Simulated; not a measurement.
# ThPd2Ge2, PBE with spin-orbit coupling: a self-consistent calculation at fixed positions

Program: an electronic-structure code (development build), plane waves with its own PAW datasets. The cell is strained, with displaced atoms. It was generated, and needn't be a real material.

## Input

Lengths are in Å, energies in eV and positions fractional. Keys for the starting density, mixing and convergence are left out.

```yaml
crystal:
  lattice:
    - [0.003293, 4.278022, -0.010236]
    - [4.298153, 0.003293, 0.017771]
    - [2.129819, 2.152698, -5.052938]
  atoms:
    - { symbol: Th, position: [0.976783, 0.000987, 0.03671] }
    - { symbol: Pd, position: [0.74853, 0.241555, 0.513781], spin: 1, spin_axis: [0.36155, 0.36543, -0.85776] }
    - { symbol: Pd, position: [0.220825, 0.755421, 0.516103], spin: 1, spin_axis: [0.36155, 0.36543, -0.85776] }
    - { symbol: Ge, position: [0.370969, 0.345912, 0.266609] }
    - { symbol: Ge, position: [0.641731, 0.629223, 0.732978] }
kpoints:
  mp_grid: { grid: [5, 5, 4], shift: [0.0, 0.5, 0.0] }
magnetization:
  noncollinear: true
  spin_orbit: true
scf:
  occupations: { method: methfessel_paxton, width: 0.0129 }
hamiltonian:
  pseudopotentials: { kind: paw_fr }
  xc: pbe
basis:
  ecutwfc: 420
```

## Result

- Free energy: -35850.3470 eV per cell, -7170.0694 eV per atom (its zero depends on the PAW datasets)
- Energy extrapolated to zero smearing: -35850.3470 eV per cell
- Valence electrons: 76
- k-points at the start of the run: 100
- Spin: spinor wavefunctions, with every site's spin moment under 0.01 μB

Electrons near each atom are the smooth valence density's integral over a sphere (radii in Å: Th 1.40, Pd 1.40, Ge 1.40). The spheres may overlap, only waves up to 11 Å⁻¹ are summed, and the values aren't ionic charges.

| Atom | Electrons |
|---|---|
| Th 1 | 8.44 |
| Pd 2 | 17.63 |
| Pd 3 | 17.65 |
| Ge 4 | 13.33 |
| Ge 5 | 13.44 |

Long-wave Fourier components of the smooth valence density, as its integral over the cell times exp(-iG·r), in electrons:

| h k l | d, Å | Re | Im |
|---|---|---|---|
| 0 0 1 | 5.056 | -25.4 | 1.08 |
| 0 1 0 | 3.967 | -6.73 | -1.14 |
| 1 0 1 | 3.947 | -11.3 | 0.08 |
| 0 1 1 | 3.944 | -11.2 | -2.54 |
| 1 0 0 | 3.933 | -6.33 | 1.68 |
| 1 1 1 | 3.034 | -0.34 | 0.13 |
| 1 -1 0 | 3.030 | -0.20 | -3.76 |
| 0 1 -1 | 2.663 | 17.1 | 1.71 |
| 1 0 2 | 2.654 | 18.6 | -1.55 |
| 0 1 2 | 2.642 | 17.5 | -0.36 |
| 1 0 -1 | 2.642 | 15.3 | 0.06 |
| 1 -1 1 | 2.610 | 20.5 | -0.04 |
| 1 1 0 | 2.605 | 20.1 | 2.44 |
| 1 1 2 | 2.599 | 22.2 | -2.54 |

This state isn't known to be the ground state.
